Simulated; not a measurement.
# V6Rh2, PBE with spin-orbit coupling: a self-consistent calculation at fixed positions

Program: an electronic-structure code (development build), plane waves with its own PAW datasets. The cell is a known structure type with other elements put in, at an estimated volume. It was generated, and needn't be a real material.

## Input

Lengths are in Å, energies in eV and positions fractional. Keys for the starting density, mixing and convergence are left out.

```yaml
crystal:
  lattice:
    - [4.84186879, 0.0, 0.0]
    - [0.0, 4.84186879, 0.0]
    - [0.0, 0.0, 4.84186879]
  atoms:
    - { symbol: V, position: [0.25, 0.0, 0.5], spin: 2, spin_axis: [0.0, 0.0, 1.0] }
    - { symbol: V, position: [0.5, 0.75, 0.0], spin: 2, spin_axis: [0.0, 0.0, 1.0] }
    - { symbol: V, position: [0.75, 0.0, 0.5], spin: 2, spin_axis: [0.0, 0.0, 1.0] }
    - { symbol: V, position: [0.5, 0.25, 0.0], spin: 2, spin_axis: [0.0, 0.0, 1.0] }
    - { symbol: V, position: [0.0, 0.5, 0.75], spin: 2, spin_axis: [0.0, 0.0, 1.0] }
    - { symbol: V, position: [0.0, 0.5, 0.25], spin: 2, spin_axis: [0.0, 0.0, 1.0] }
    - { symbol: Rh, position: [0.0, 0.0, 0.0], spin: 1, spin_axis: [0.0, 0.0, 1.0] }
    - { symbol: Rh, position: [0.5, 0.5, 0.5], spin: 1, spin_axis: [0.0, 0.0, 1.0] }
kpoints:
  mp_grid: { grid: [4, 4, 4], shift: [0.5, 0.5, 0.5] }
magnetization:
  noncollinear: true
  spin_orbit: true
scf:
  occupations: { method: methfessel_paxton, width: 0.1733 }
hamiltonian:
  pseudopotentials: { kind: paw_fr }
  xc: pbe
basis:
  ecutwfc: 420
```

## Result

- Free energy: -30286.8617 eV per cell, -3785.8577 eV per atom (its zero depends on the PAW datasets)
- Energy extrapolated to zero smearing: -30286.8633 eV per cell
- Valence electrons: 112
- k-points at the start of the run: 6
- Spin: spinor wavefunctions, with every site's spin moment under 0.01 μB

Electrons near each atom are the smooth valence density's integral over a sphere (radii in Å: V 1.40, Rh 1.40). The spheres may overlap, only waves up to 11 Å⁻¹ are summed, and the values aren't ionic charges.

| Atom | Electrons |
|---|---|
| V 1 | 12.38 |
| V 2 | 12.38 |
| V 3 | 12.38 |
| V 4 | 12.38 |
| V 5 | 12.38 |
| V 6 | 12.38 |
| Rh 7 | 16.47 |
| Rh 8 | 16.47 |

Long-wave Fourier components of the smooth valence density, as its integral over the cell times exp(-iG·r), in electrons:

| h k l | d, Å | Re | Im |
|---|---|---|---|
| 0 1 1 | 3.424 | 5.36 | 0.00 |
| 0 1 -1 | 3.424 | 5.36 | 0.00 |
| 1 0 1 | 3.424 | 5.36 | 0.00 |
| 1 0 -1 | 3.424 | 5.36 | 0.00 |
| 1 1 0 | 3.424 | 5.36 | 0.00 |
| 1 -1 0 | 3.424 | 5.36 | 0.00 |
| 0 0 2 | 2.421 | 31.3 | 0.00 |
| 0 2 0 | 2.421 | 31.3 | 0.00 |
| 2 0 0 | 2.421 | 31.3 | 0.00 |
| 0 1 2 | 2.165 | 24.7 | 0.00 |
| 0 1 -2 | 2.165 | 24.7 | 0.00 |
| 0 2 1 | 2.165 | -24.7 | 0.00 |
| 0 2 -1 | 2.165 | -24.7 | 0.00 |
| 1 0 2 | 2.165 | -24.7 | 0.00 |

This state isn't known to be the ground state.
